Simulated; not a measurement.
# FeF6Rb2K, BLYP: a self-consistent calculation at fixed positions

Program: an electronic-structure code (development build), plane waves with its own PAW datasets. The cell matches entry 1518173 of the Crystallography Open Database, at 1.044 times its volume per atom.

## Input

Lengths are in Å, energies in eV and positions fractional. Keys for the starting density, mixing and convergence are left out.

```yaml
crystal:
  lattice:
    - [0.0, 4.498119, 4.498119]
    - [4.498119, 0.0, 4.498119]
    - [4.498119, 4.498119, 0.0]
  atoms:
    - { symbol: Fe, position: [0.0, 0.0, 0.0] }
    - { symbol: F, position: [0.7843, 0.2157, 0.2157] }
    - { symbol: F, position: [0.2157, 0.7843, 0.2157] }
    - { symbol: F, position: [0.2157, 0.7843, 0.7843] }
    - { symbol: F, position: [0.7843, 0.2157, 0.7843] }
    - { symbol: F, position: [0.2157, 0.2157, 0.7843] }
    - { symbol: F, position: [0.7843, 0.7843, 0.2157] }
    - { symbol: Rb, position: [0.25, 0.25, 0.25] }
    - { symbol: Rb, position: [0.75, 0.75, 0.75] }
    - { symbol: K, position: [0.5, 0.5, 0.5] }
kpoints:
  mp_grid: { grid: [4, 4, 4], shift: [0.0, 0.0, 0.0] }
magnetization:
  spin_polarized: false
scf:
  occupations: { method: fermi_dirac }
  lower_state_search: "off"
hamiltonian:
  pseudopotentials: { kind: paw }
  xc: blyp
basis:
  ecutwfc: 420
```

## Result

- Free energy: -17465.1923 eV per cell, -1746.5192 eV per atom (its zero depends on the PAW datasets)
- Energy extrapolated to zero smearing: -17465.0580 eV per cell
- Valence electrons: 85
- k-points at the start of the run: 8
- Spin: not polarised

Electrons near each atom are the smooth valence density's integral over a sphere (radii in Å: Fe 1.40, F 0.96, Rb 1.40, K 1.40). The spheres may overlap, only waves up to 11 Å⁻¹ are summed, and the values aren't ionic charges.

| Atom | Electrons |
|---|---|
| Fe 1 | 16.22 |
| F 2 | 6.68 |
| F 3 | 6.68 |
| F 4 | 6.68 |
| F 5 | 6.68 |
| F 6 | 6.68 |
| F 7 | 6.68 |
| Rb 8 | 7.43 |
| Rb 9 | 7.43 |
| K 10 | 7.91 |

Long-wave Fourier components of the smooth valence density, as its integral over the cell times exp(-iG·r), in electrons:

| h k l | d, Å | Re | Im |
|---|---|---|---|
| 0 0 1 | 5.194 | 15.1 | 0.00 |
| 0 1 0 | 5.194 | 15.1 | 0.00 |
| 1 0 0 | 5.194 | 15.1 | 0.00 |
| 1 1 1 | 5.194 | 15.1 | 0.00 |
| 0 1 1 | 4.498 | 21.7 | 0.00 |
| 1 0 1 | 4.498 | 21.7 | 0.00 |
| 1 1 0 | 4.498 | 21.7 | 0.00 |
| 0 1 -1 | 3.181 | 16.5 | 0.00 |
| 1 0 -1 | 3.181 | 16.5 | 0.00 |
| 1 1 2 | 3.181 | 16.5 | 0.00 |
| 1 2 1 | 3.181 | 16.5 | 0.00 |
| 1 -1 0 | 3.181 | 16.5 | 0.00 |
| 2 1 1 | 3.181 | 16.5 | 0.00 |
| 0 1 2 | 2.712 | 4.15 | 0.00 |

This state isn't known to be the ground state.
